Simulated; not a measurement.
# InPd2Y, r2SCAN: a self-consistent calculation at fixed positions

Program: an electronic-structure code (development build), plane waves with its own PAW datasets. The cell is a known structure type with other elements put in, at an estimated volume. It was generated, and needn't be a real material.

## Input

Lengths are in Å, energies in eV and positions fractional. Keys for the starting density, mixing and convergence are left out.

```yaml
crystal:
  lattice:
    - [0.0, 3.388835, 3.388835]
    - [3.388835, 0.0, 3.388835]
    - [3.388835, 3.388835, 0.0]
  atoms:
    - { symbol: In, position: [0.0, 0.0, 0.0] }
    - { symbol: Pd, position: [0.25, 0.25, 0.25] }
    - { symbol: Pd, position: [0.75, 0.75, 0.75] }
    - { symbol: "Y", position: [0.5, 0.5, 0.5] }
kpoints:
  mp_grid: { grid: [5, 5, 5], shift: [0.0, 0.0, 0.0] }
magnetization:
  spin_polarized: false
scf:
  occupations: { method: fermi_dirac }
  lower_state_search: "off"
hamiltonian:
  pseudopotentials: { kind: paw }
  xc: r2scan
basis:
  ecutwfc: 500
```

## Result

- Free energy: -23446.5353 eV per cell, -5861.6338 eV per atom (its zero depends on the PAW datasets)
- Energy extrapolated to zero smearing: -23446.4967 eV per cell
- Valence electrons: 60
- k-points at the start of the run: 10
- Spin: not polarised

Electrons near each atom are the smooth valence density's integral over a sphere (radii in Å: In 1.40, Pd 1.40, Y 1.40). The spheres may overlap, only waves up to 11 Å⁻¹ are summed, and the values aren't ionic charges.

| Atom | Electrons |
|---|---|
| In 1 | 11.53 |
| Pd 2 | 17.32 |
| Pd 3 | 17.32 |
| Y 4 | 8.90 |

Long-wave Fourier components of the smooth valence density, as its integral over the cell times exp(-iG·r), in electrons:

| h k l | d, Å | Re | Im |
|---|---|---|---|
| 0 1 0 | 3.913 | 2.44 | 0.00 |
| 1 0 0 | 3.913 | 2.44 | 0.00 |
| 0 0 1 | 3.913 | 2.44 | 0.00 |
| 1 1 1 | 3.913 | 2.44 | 0.00 |
| 1 1 0 | 3.389 | -11.2 | 0.00 |
| 0 1 1 | 3.389 | -11.2 | 0.00 |
| 1 0 1 | 3.389 | -11.2 | 0.00 |
| 1 2 1 | 2.396 | 28.6 | 0.00 |
| 1 -1 0 | 2.396 | 28.6 | 0.00 |
| 2 1 1 | 2.396 | 28.6 | 0.00 |
| 0 1 -1 | 2.396 | 28.6 | 0.00 |
| 1 0 -1 | 2.396 | 28.6 | 0.00 |
| 1 1 2 | 2.396 | 28.6 | 0.00 |
| 0 2 1 | 2.043 | 1.93 | 0.00 |

This state isn't known to be the ground state.
